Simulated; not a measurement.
# Ni4Lu2, PBE: a self-consistent calculation at fixed positions

Program: an electronic-structure code (development build), plane waves with its own PAW datasets. The cell is a known structure type with other elements put in, at an estimated volume. It was generated, and needn't be a real material.

## Input

Lengths are in Å, energies in eV and positions fractional. Keys for the starting density, mixing and convergence are left out.

```yaml
crystal:
  lattice:
    - [0.0, 3.537278, 3.537278]
    - [3.537278, 0.0, 3.537278]
    - [3.537278, 3.537278, 0.0]
  atoms:
    - { symbol: Ni, position: [0.625, 0.625, 0.625] }
    - { symbol: Ni, position: [0.125, 0.625, 0.625] }
    - { symbol: Ni, position: [0.625, 0.625, 0.125] }
    - { symbol: Ni, position: [0.625, 0.125, 0.625] }
    - { symbol: Lu, position: [0.0, 0.0, 0.0] }
    - { symbol: Lu, position: [0.25, 0.25, 0.25] }
kpoints:
  mp_grid: { grid: [5, 5, 5], shift: [0.0, 0.0, 0.0] }
magnetization:
  spin_polarized: false
scf:
  occupations: { method: fermi_dirac }
  lower_state_search: "off"
hamiltonian:
  pseudopotentials: { kind: paw }
  xc: pbe
basis:
  ecutwfc: 420
```

## Result

- Free energy: -52826.7530 eV per cell, -8804.4588 eV per atom (its zero depends on the PAW datasets)
- Energy extrapolated to zero smearing: -52826.6801 eV per cell
- Valence electrons: 122
- k-points at the start of the run: 10
- Spin: not polarised

Electrons near each atom are the smooth valence density's integral over a sphere (radii in Å: Ni 1.38, Lu 1.40). The spheres may overlap, only waves up to 11 Å⁻¹ are summed, and the values aren't ionic charges.

| Atom | Electrons |
|---|---|
| Ni 1 | 17.82 |
| Ni 2 | 17.82 |
| Ni 3 | 17.82 |
| Ni 4 | 17.82 |
| Lu 5 | 22.95 |
| Lu 6 | 22.95 |

Long-wave Fourier components of the smooth valence density, as its integral over the cell times exp(-iG·r), in electrons:

| h k l | d, Å | Re | Im |
|---|---|---|---|
| 0 0 1 | 4.085 | -1.78 | 1.78 |
| 0 1 0 | 4.085 | -1.78 | 1.78 |
| 1 0 0 | 4.085 | -1.78 | 1.78 |
| 1 1 1 | 4.085 | -1.78 | -1.78 |
| 0 1 -1 | 2.501 | 30.4 | 0.00 |
| 1 0 -1 | 2.501 | 30.4 | 0.00 |
| 1 1 2 | 2.501 | 30.4 | 0.00 |
| 1 2 1 | 2.501 | 30.4 | 0.00 |
| 1 -1 0 | 2.501 | 30.4 | 0.00 |
| 2 1 1 | 2.501 | 30.4 | 0.00 |
| 0 1 2 | 2.133 | 28.9 | 28.9 |
| 0 2 1 | 2.133 | 28.9 | 28.9 |
| 1 0 2 | 2.133 | 28.9 | 28.9 |
| 1 1 -1 | 2.133 | 28.9 | -28.9 |

This state isn't known to be the ground state.
